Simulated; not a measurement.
# Cs2Y2Zn2Te6, r2SCAN: a self-consistent calculation at fixed positions

Program: an electronic-structure code (development build), plane waves with its own PAW datasets. The cell matches entry 4312038 of the Crystallography Open Database, at 1.042 times its volume per atom.

## Input

Lengths are in Å, energies in eV and positions fractional. Keys for the starting density, mixing and convergence are left out.

```yaml
crystal:
  lattice:
    - [2.22332313, 8.47051442, 0.0]
    - [2.22332313, -8.47051442, 0.0]
    - [0.0, 0.0, -11.76966359]
  atoms:
    - { symbol: Cs, position: [0.74432, 0.25568, 0.75] }
    - { symbol: Cs, position: [0.25568, 0.74432, 0.25] }
    - { symbol: "Y", position: [0.0, 0.0, 0.0] }
    - { symbol: "Y", position: [0.0, 0.0, 0.5] }
    - { symbol: Zn, position: [0.46003, 0.53997, 0.75] }
    - { symbol: Zn, position: [0.53997, 0.46003, 0.25] }
    - { symbol: Te, position: [0.37728, 0.62272, 0.94361] }
    - { symbol: Te, position: [0.62272, 0.37728, 0.44361] }
    - { symbol: Te, position: [0.62272, 0.37728, 0.05639] }
    - { symbol: Te, position: [0.37728, 0.62272, 0.55639] }
    - { symbol: Te, position: [0.0588, 0.9412, 0.75] }
    - { symbol: Te, position: [0.9412, 0.0588, 0.25] }
kpoints:
  mp_grid: { grid: [4, 4, 2], shift: [0.0, 0.0, 0.0] }
magnetization:
  spin_polarized: false
scf:
  occupations: { method: fermi_dirac, width: 0.0942 }
  lower_state_search: "off"
hamiltonian:
  pseudopotentials: { kind: paw }
  xc: r2scan
basis:
  ecutwfc: 500
```

## Result

- Free energy: -67727.4237 eV per cell, -5643.9520 eV per atom (its zero depends on the PAW datasets)
- Energy extrapolated to zero smearing: -67727.4237 eV per cell
- Valence electrons: 160
- k-points at the start of the run: 14
- Spin: not polarised

Electrons near each atom are the smooth valence density's integral over a sphere (radii in Å: Cs 1.40, Y 1.40, Zn 1.40, Te 1.40). The spheres may overlap, only waves up to 11 Å⁻¹ are summed, and the values aren't ionic charges.

| Atom | Electrons |
|---|---|
| Cs 1 | 6.68 |
| Cs 2 | 6.68 |
| Y 3 | 8.72 |
| Y 4 | 8.72 |
| Zn 5 | 11.12 |
| Zn 6 | 11.12 |
| Te 7 | 14.20 |
| Te 8 | 14.20 |
| Te 9 | 14.20 |
| Te 10 | 14.20 |
| Te 11 | 14.21 |
| Te 12 | 14.21 |

Long-wave Fourier components of the smooth valence density, as its integral over the cell times exp(-iG·r), in electrons:

| h k l | d, Å | Re | Im |
|---|---|---|---|
| 1 -1 0 | 8.470 | 47.7 | 0.00 |
| 1 -1 1 | 6.875 | -10.3 | 0.00 |
| 1 -1 -1 | 6.875 | 10.3 | 0.00 |
| 0 0 2 | 5.885 | -2.72 | 0.00 |
| 1 -1 2 | 4.833 | -9.07 | 0.00 |
| 1 -1 -2 | 4.833 | -9.07 | 0.00 |
| 0 1 0 | 4.301 | -17.3 | 0.00 |
| 1 0 0 | 4.301 | -17.3 | 0.00 |
| 2 -2 0 | 4.235 | -11.5 | 0.00 |
| 0 1 1 | 4.040 | -15.2 | 0.00 |
| 0 1 -1 | 4.040 | 15.2 | 0.00 |
| 1 0 1 | 4.040 | 15.2 | 0.00 |
| 1 0 -1 | 4.040 | -15.2 | 0.00 |
| 2 -2 1 | 3.985 | 4.78 | 0.00 |

This state isn't known to be the ground state.
